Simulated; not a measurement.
# YbF2, PBE: a self-consistent calculation at fixed positions

Program: an electronic-structure code (development build), plane waves with its own PAW datasets. The system is an isolated atom, molecule or cluster in a periodic box.

## Input

Lengths are in Å, energies in eV and positions fractional. Keys for the starting density, mixing and convergence are left out.

```yaml
crystal:
  lattice:
    - [15.821454, 0.0, 0.0]
    - [0.0, 15.821454, 0.0]
    - [0.0, 0.0, 15.821454]
  atoms:
    - { symbol: Yb, position: [0.5, 0.5, 0.5] }
    - { symbol: F, position: [0.5, 0.5, 0.63955872] }
    - { symbol: F, position: [0.5, 0.5, 0.36044128] }
kpoints:
  mp_grid: { grid: [1, 1, 1], shift: [0.0, 0.0, 0.0] }
magnetization:
  spin_polarized: false
scf:
  occupations: { method: cold, width: 0.016 }
  lower_state_search: "off"
hamiltonian:
  pseudopotentials: { kind: paw }
  xc: pbe
basis:
  ecutwfc: 420
```

## Result

- Free energy: -15412.8670 eV per cell, -5137.6223 eV per atom (its zero depends on the PAW datasets)
- Energy extrapolated to zero smearing: -15412.8672 eV per cell
- Valence electrons: 38
- k-points at the start of the run: 1
- Spin: not polarised

Electrons near each atom are the smooth valence density's integral over a sphere (radii in Å: Yb 1.40, F 0.96). The spheres may overlap, only waves up to 11 Å⁻¹ are summed, and the values aren't ionic charges.

| Atom | Electrons |
|---|---|
| Yb 1 | 22.05 |
| F 2 | 6.65 |
| F 3 | 6.65 |

Long-wave Fourier components of the smooth valence density, as its integral over the cell times exp(-iG·r), in electrons:

| h k l | d, Å | Re | Im |
|---|---|---|---|
| 0 0 1 | 15.822 | -32.1 | 0.00 |
| 0 1 0 | 15.822 | -37.5 | 0.00 |
| 1 0 0 | 15.822 | -37.5 | 0.00 |
| 0 1 1 | 11.188 | 31.7 | 0.00 |
| 0 1 -1 | 11.188 | 31.7 | 0.00 |
| 1 0 1 | 11.188 | 31.7 | 0.00 |
| 1 0 -1 | 11.188 | 31.7 | 0.00 |
| 1 1 0 | 11.188 | 37.1 | 0.00 |
| 1 -1 0 | 11.188 | 37.1 | 0.00 |
| 1 1 1 | 9.134 | -31.3 | 0.00 |
| 1 1 -1 | 9.134 | -31.3 | 0.00 |
| 1 -1 1 | 9.134 | -31.3 | 0.00 |
| 1 -1 -1 | 9.134 | -31.3 | 0.00 |
| 0 0 2 | 7.911 | 18.9 | 0.00 |

This state isn't known to be the ground state.
